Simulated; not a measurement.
# O2, r2SCAN: a self-consistent calculation at fixed positions

Program: an electronic-structure code (development build), plane waves with its own PAW datasets. The system is an isolated atom, molecule or cluster in a periodic box.

## Input

Lengths are in Å, energies in eV and positions fractional. Keys for the starting density, mixing and convergence are left out.

```yaml
crystal:
  lattice:
    - [11.703599, 0.0, 0.0]
    - [0.0, 10.766148, 0.0]
    - [0.0, 0.0, 11.100509]
  atoms:
    - { symbol: O, position: [0.499701, 0.74785, 0.655087] }
    - { symbol: O, position: [0.477394, 0.868605, 0.690998] }
kpoints:
  mp_grid: { grid: [1, 1, 1], shift: [0.0, 0.0, 0.0] }
magnetization:
  spin_polarized: false
scf:
  occupations: { method: fermi_dirac }
  lower_state_search: "off"
hamiltonian:
  pseudopotentials: { kind: paw }
  xc: r2scan
basis:
  ecutwfc: 500
```

## Result

- Free energy: -1129.7449 eV per cell, -564.8724 eV per atom (its zero depends on the PAW datasets)
- Energy extrapolated to zero smearing: -1129.6063 eV per cell
- Valence electrons: 12
- k-points at the start of the run: 1
- Spin: not polarised

Electrons near each atom are the smooth valence density's integral over a sphere (radii in Å: O 0.95). The spheres may overlap, only waves up to 11 Å⁻¹ are summed, and the values aren't ionic charges.

| Atom | Electrons |
|---|---|
| O 1 | 5.45 |
| O 2 | 5.45 |

Long-wave Fourier components of the smooth valence density, as its integral over the cell times exp(-iG·r), in electrons:

| h k l | d, Å | Re | Im |
|---|---|---|---|
| 1 0 0 | 11.704 | -11.6 | -0.84 |
| 0 0 1 | 11.101 | -5.39 | 10.3 |
| 0 1 0 | 10.766 | 3.87 | 10.1 |
| 1 0 1 | 8.054 | 5.99 | -9.66 |
| 1 0 -1 | 8.054 | 4.48 | 10.3 |
| 1 1 0 | 7.923 | -3.13 | -10.4 |
| 1 -1 0 | 7.923 | -4.34 | 9.27 |
| 0 1 1 | 7.728 | -9.92 | -1.17 |
| 0 1 -1 | 7.728 | 7.22 | -8.20 |
| 1 1 1 | 6.449 | 9.90 | 1.90 |
| 1 1 -1 | 6.449 | -7.72 | 7.60 |
| 1 -1 1 | 6.449 | -6.31 | -8.30 |
| 1 -1 -1 | 6.449 | 9.34 | -0.43 |
| 2 0 0 | 5.852 | 10.6 | 1.54 |

This state isn't known to be the ground state.
